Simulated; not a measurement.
# Cr4O6, PBE: a self-consistent calculation at fixed positions

Program: an electronic-structure code (development build), plane waves with its own PAW datasets. The cell matches entry 1011067 of the Crystallography Open Database, at 1.000 times its volume per atom.

## Input

Lengths are in Å, energies in eV and positions fractional. Keys for the starting density, mixing and convergence are left out.

```yaml
crystal:
  lattice:
    - [5.35, 0.0, 0.0]
    - [3.06863, 4.38246, 0.0]
    - [3.06863, 1.59743, 4.08096]
  atoms:
    - { symbol: Cr, position: [0.1, 0.1, 0.1] }
    - { symbol: Cr, position: [0.4, 0.4, 0.4] }
    - { symbol: Cr, position: [0.9, 0.9, 0.9] }
    - { symbol: Cr, position: [0.6, 0.6, 0.6] }
    - { symbol: O, position: [0.7, 0.8, 0.25] }
    - { symbol: O, position: [0.25, 0.7, 0.8] }
    - { symbol: O, position: [0.8, 0.25, 0.7] }
    - { symbol: O, position: [0.3, 0.2, 0.75] }
    - { symbol: O, position: [0.75, 0.3, 0.2] }
    - { symbol: O, position: [0.2, 0.75, 0.3] }
kpoints:
  mp_grid: { grid: [5, 5, 5], shift: [0.5, 0.5, 0.5] }
magnetization:
  spin_polarized: false
scf:
  occupations: { method: fermi_dirac, width: 0.1326 }
  lower_state_search: "off"
hamiltonian:
  pseudopotentials: { kind: paw }
  xc: pbe
basis:
  ecutwfc: 420
```

## Result

- Free energy: -16889.7065 eV per cell, -1688.9706 eV per atom (its zero depends on the PAW datasets)
- Energy extrapolated to zero smearing: -16889.5170 eV per cell
- Valence electrons: 92
- k-points at the start of the run: 19
- Spin: not polarised

Electrons near each atom are the smooth valence density's integral over a sphere (radii in Å: Cr 1.40, O 0.95). The spheres may overlap, only waves up to 11 Å⁻¹ are summed, and the values aren't ionic charges.

| Atom | Electrons |
|---|---|
| Cr 1 | 18.85 |
| Cr 2 | 18.85 |
| Cr 3 | 18.85 |
| Cr 4 | 18.85 |
| O 5 | 6.55 |
| O 6 | 6.55 |
| O 7 | 6.55 |
| O 8 | 6.55 |
| O 9 | 6.55 |
| O 10 | 6.55 |

Long-wave Fourier components of the smooth valence density, as its integral over the cell times exp(-iG·r), in electrons:

| h k l | d, Å | Re | Im |
|---|---|---|---|
| 0 1 1 | 3.620 | 21.8 | 0.00 |
| 1 0 1 | 3.620 | 21.8 | 0.00 |
| 1 1 0 | 3.620 | 21.8 | 0.00 |
| 1 2 1 | 2.659 | -35.2 | 0.00 |
| 1 1 2 | 2.659 | -35.2 | 0.00 |
| 2 1 1 | 2.659 | -35.2 | 0.00 |
| 1 0 -1 | 2.470 | 24.6 | 0.00 |
| 1 -1 0 | 2.470 | 24.6 | 0.00 |
| 0 1 -1 | 2.470 | 24.6 | 0.00 |
| 2 2 2 | 2.263 | -45.5 | 0.00 |
| 0 1 2 | 2.168 | -8.24 | 0.00 |
| 0 2 1 | 2.168 | 8.24 | 0.00 |
| 1 0 2 | 2.168 | 8.24 | 0.00 |
| 1 2 0 | 2.168 | -8.24 | 0.00 |

This state isn't known to be the ground state.
